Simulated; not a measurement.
# Sm2Er2Pd2SnMn, r2SCAN: a self-consistent calculation at fixed positions

Program: an electronic-structure code (development build), plane waves with its own PAW datasets. The cell is a stack of two films. It was generated, and needn't be a real material.

## Input

Lengths are in Å, energies in eV and positions fractional. Keys for the starting density, mixing and convergence are left out.

```yaml
crystal:
  lattice:
    - [4.400082, -0.01327, 0.009735]
    - [2.211533, -3.851001, 0.01556]
    - [0.025052, -0.031772, 11.437629]
  atoms:
    - { symbol: Sm, position: [0.028771, 0.38174, 0.071659] }
    - { symbol: Sm, position: [0.416659, 0.71587, 0.372695] }
    - { symbol: Er, position: [0.740919, 0.024431, 0.223057] }
    - { symbol: Er, position: [0.109341, 0.348349, 0.512908] }
    - { symbol: Pd, position: [0.976838, 0.629978, 0.762242] }
    - { symbol: Sn, position: [0.319639, 0.937328, 0.854229] }
    - { symbol: Mn, position: [0.642441, 0.299062, 0.685601] }
    - { symbol: Pd, position: [0.588631, 0.308093, 0.935814] }
kpoints:
  mp_grid: { grid: [5, 5, 2], shift: [0.5, 0.5, 0.5] }
magnetization:
  spin_polarized: false
scf:
  occupations: { method: fermi_dirac }
  lower_state_search: standard
hamiltonian:
  pseudopotentials: { kind: paw }
  xc: r2scan
basis:
  ecutwfc: 500
```

## Result

- Free energy: -64610.2971 eV per cell, -8076.2871 eV per atom (its zero depends on the PAW datasets)
- Energy extrapolated to zero smearing: -64609.7373 eV per cell
- Valence electrons: 141
- k-points at the start of the run: 25
- Spin: not polarised

Electrons near each atom are the smooth valence density's integral over a sphere (radii in Å: Sm 1.40, Er 1.40, Pd 1.40, Sn 1.40, Mn 1.40). The spheres may overlap, only waves up to 11 Å⁻¹ are summed, and the values aren't ionic charges.

| Atom | Electrons |
|---|---|
| Sm 1 | 13.89 |
| Sm 2 | 13.92 |
| Er 3 | 20.17 |
| Er 4 | 20.06 |
| Pd 5 | 17.34 |
| Sn 6 | 12.39 |
| Mn 7 | 14.15 |
| Pd 8 | 17.49 |

Long-wave Fourier components of the smooth valence density, as its integral over the cell times exp(-iG·r), in electrons:

| h k l | d, Å | Re | Im |
|---|---|---|---|
| 0 0 1 | 11.437 | 5.30 | 11.5 |
| 0 0 2 | 5.719 | -8.41 | 8.90 |
| 0 1 0 | 3.844 | -12.2 | -23.3 |
| 1 1 0 | 3.829 | -5.44 | 9.97 |
| 0 0 3 | 3.812 | -10.1 | 0.24 |
| 1 0 0 | 3.809 | 3.50 | 8.45 |
| 0 1 1 | 3.650 | 13.6 | -23.5 |
| 1 1 1 | 3.638 | 8.49 | 7.26 |
| 0 1 -1 | 3.638 | 3.27 | 14.4 |
| 1 1 -1 | 3.624 | 7.08 | 8.46 |
| 1 0 1 | 3.615 | -0.38 | 15.3 |
| 1 0 -1 | 3.613 | -12.6 | 9.81 |
| 0 1 2 | 3.199 | -41.5 | -19.2 |
| 1 1 2 | 3.191 | 0.62 | -11.8 |

This state isn't known to be the ground state.
